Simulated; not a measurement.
# La2Co2AlCNiRh2Se4, PBE: a self-consistent calculation at fixed positions

Program: an electronic-structure code (development build), plane waves with its own PAW datasets. The cell is a stack of two films. It was generated, and needn't be a real material.

## Input

Lengths are in Å, energies in eV and positions fractional. Keys for the starting density, mixing and convergence are left out.

```yaml
crystal:
  lattice:
    - [3.974602, 0.023424, 0.025873]
    - [-2.0221, -5.998843, -0.034391]
    - [0.074067, 0.04134, 11.372237]
  atoms:
    - { symbol: La, position: [0.70521, 0.799317, 0.253369] }
    - { symbol: La, position: [0.390173, 0.268795, 0.435919] }
    - { symbol: Co, position: [0.789867, 0.119632, 0.029002] }
    - { symbol: Co, position: [0.030482, 0.408187, 0.200323] }
    - { symbol: Al, position: [0.405168, 0.267603, 0.099649] }
    - { symbol: C, position: [0.035524, 0.52109, 0.367329] }
    - { symbol: Ni, position: [0.578089, 0.737449, 0.882457] }
    - { symbol: Rh, position: [0.421589, 0.352838, 0.766231] }
    - { symbol: Rh, position: [0.052789, 0.683948, 0.529107] }
    - { symbol: Se, position: [0.283799, 0.006789, 0.862943] }
    - { symbol: Se, position: [0.010396, 0.501319, 0.876499] }
    - { symbol: Se, position: [0.929242, 0.264881, 0.610666] }
    - { symbol: Se, position: [0.622187, 0.715262, 0.642923] }
kpoints:
  mp_grid: { grid: [5, 3, 2], shift: [0.5, 0.0, 0.0] }
magnetization:
  spin_polarized: false
scf:
  occupations: { method: fermi_dirac }
  lower_state_search: "off"
hamiltonian:
  pseudopotentials: { kind: paw }
  xc: pbe
basis:
  ecutwfc: 420
```

## Result

- Free energy: -64062.7658 eV per cell, -4927.9051 eV per atom (its zero depends on the PAW datasets)
- Energy extrapolated to zero smearing: -64062.5598 eV per cell
- Valence electrons: 179
- k-points at the start of the run: 16
- Spin: not polarised

Electrons near each atom are the smooth valence density's integral over a sphere (radii in Å: La 1.40, Co 1.39, Al 1.40, C 1.06, Ni 1.38, Rh 1.40, Se 1.40). The spheres may overlap, only waves up to 11 Å⁻¹ are summed, and the values aren't ionic charges.

| Atom | Electrons |
|---|---|
| La 1 | 8.16 |
| La 2 | 8.30 |
| Co 3 | 16.53 |
| Co 4 | 16.68 |
| Al 5 | 2.34 |
| C 6 | 3.60 |
| Ni 7 | 17.60 |
| Rh 8 | 16.39 |
| Rh 9 | 16.45 |
| Se 10 | 15.04 |
| Se 11 | 15.08 |
| Se 12 | 15.10 |
| Se 13 | 15.23 |

Long-wave Fourier components of the smooth valence density, as its integral over the cell times exp(-iG·r), in electrons:

| h k l | d, Å | Re | Im |
|---|---|---|---|
| 0 0 1 | 11.371 | 9.65 | 38.5 |
| 0 1 0 | 5.987 | -24.8 | -3.61 |
| 0 0 2 | 5.686 | -1.77 | 7.52 |
| 0 1 -1 | 5.313 | 25.5 | -6.19 |
| 0 1 1 | 5.282 | 6.34 | -10.1 |
| 0 1 -2 | 4.137 | 32.9 | 2.07 |
| 0 1 2 | 4.108 | 4.01 | 7.32 |
| 0 0 3 | 3.790 | -24.3 | 36.6 |
| 1 -1 0 | 3.785 | -9.86 | 24.8 |
| 1 0 0 | 3.759 | 12.9 | 9.32 |
| 1 -1 1 | 3.607 | 0.51 | 30.7 |
| 1 0 1 | 3.580 | -5.08 | -16.4 |
| 1 -1 -1 | 3.576 | -14.7 | 0.13 |
| 1 0 -1 | 3.558 | -13.5 | 28.6 |

This state isn't known to be the ground state.
